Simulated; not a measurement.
# CuRuO2, PBE +U: a self-consistent calculation at fixed positions

Program: an electronic-structure code (development build), plane waves with its own PAW datasets. The cell is a known structure type with other elements put in, then strained and with its atoms displaced. It was generated, and needn't be a real material.

## Input

Lengths are in Å, energies in eV and positions fractional. Keys for the starting density, mixing and convergence are left out.

```yaml
crystal:
  lattice:
    - [1.590756, 2.771917, 0.026329]
    - [-1.658185, 2.810848, 0.033978]
    - [0.010487, -1.806344, 5.035506]
  atoms:
    - { symbol: Cu, position: [0.09871, 0.910138, 0.007281] }
    - { symbol: Ru, position: [0.491117, 0.435271, 0.497664] }
    - { symbol: O, position: [0.0744, 0.101435, 0.311426] }
    - { symbol: O, position: [0.886379, 0.919666, 0.662848] }
kpoints:
  mp_grid: { grid: [7, 6, 4], shift: [0.0, 0.0, 0.0] }
magnetization:
  spin_polarized: true
scf:
  occupations: { method: tetrahedron }
hamiltonian:
  pseudopotentials: { kind: paw }
  xc: pbe
  hubbard:
    projectors: all-electron-ortho-atomic
    sites:
      - { species: Cu, l: d, u_eff: 4.28 }
      - { species: Ru, l: d, u_eff: 1.91 }
basis:
  ecutwfc: 420
```

## Result

- Free energy: -13631.9072 eV per cell, -3407.9768 eV per atom (its zero depends on the PAW datasets)
- Valence electrons: 47
- k-points at the start of the run: 86
- Spin: collinear
- Total spin moment of the cell: about 1.0 μB

Electrons near each atom are the smooth valence density's integral over a sphere (radii in Å: Cu 1.40, Ru 1.40, O 0.95). The spheres may overlap, only waves up to 11 Å⁻¹ are summed, and the values aren't ionic charges. The spin moments are the program's own, from other spheres that don't overlap.

| Atom | Electrons | Spin moment, μB |
|---|---|---|
| Cu 1 | 20.09 | 0.04 |
| Ru 2 | 15.67 | 0.49 |
| O 3 | 5.95 | 0.03 |
| O 4 | 5.85 | 0.08 |

Long-wave Fourier components of the smooth valence density, as its integral over the cell times exp(-iG·r), in electrons:

| h k l | d, Å | Re | Im |
|---|---|---|---|
| 0 0 1 | 5.055 | -0.84 | -1.37 |
| 0 1 0 | 2.796 | 10.7 | 3.45 |
| 1 0 0 | 2.736 | 9.36 | -7.71 |
| 1 1 -1 | 2.734 | 11.3 | -4.06 |
| 0 1 -1 | 2.644 | 19.9 | 11.0 |
| 1 1 0 | 2.637 | 24.4 | 3.17 |
| 1 0 -1 | 2.603 | 20.7 | -6.95 |
| 0 0 2 | 2.527 | 16.8 | -1.75 |
| 0 1 1 | 2.288 | 11.4 | 9.11 |
| 1 0 1 | 2.248 | 10.8 | -8.42 |
| 1 1 -2 | 2.224 | 11.9 | 4.05 |
| 1 1 1 | 2.076 | -0.01 | -4.88 |
| 0 1 -2 | 2.057 | -2.10 | 6.23 |
| 1 0 -2 | 2.042 | -1.70 | -5.80 |

This state isn't known to be the ground state.
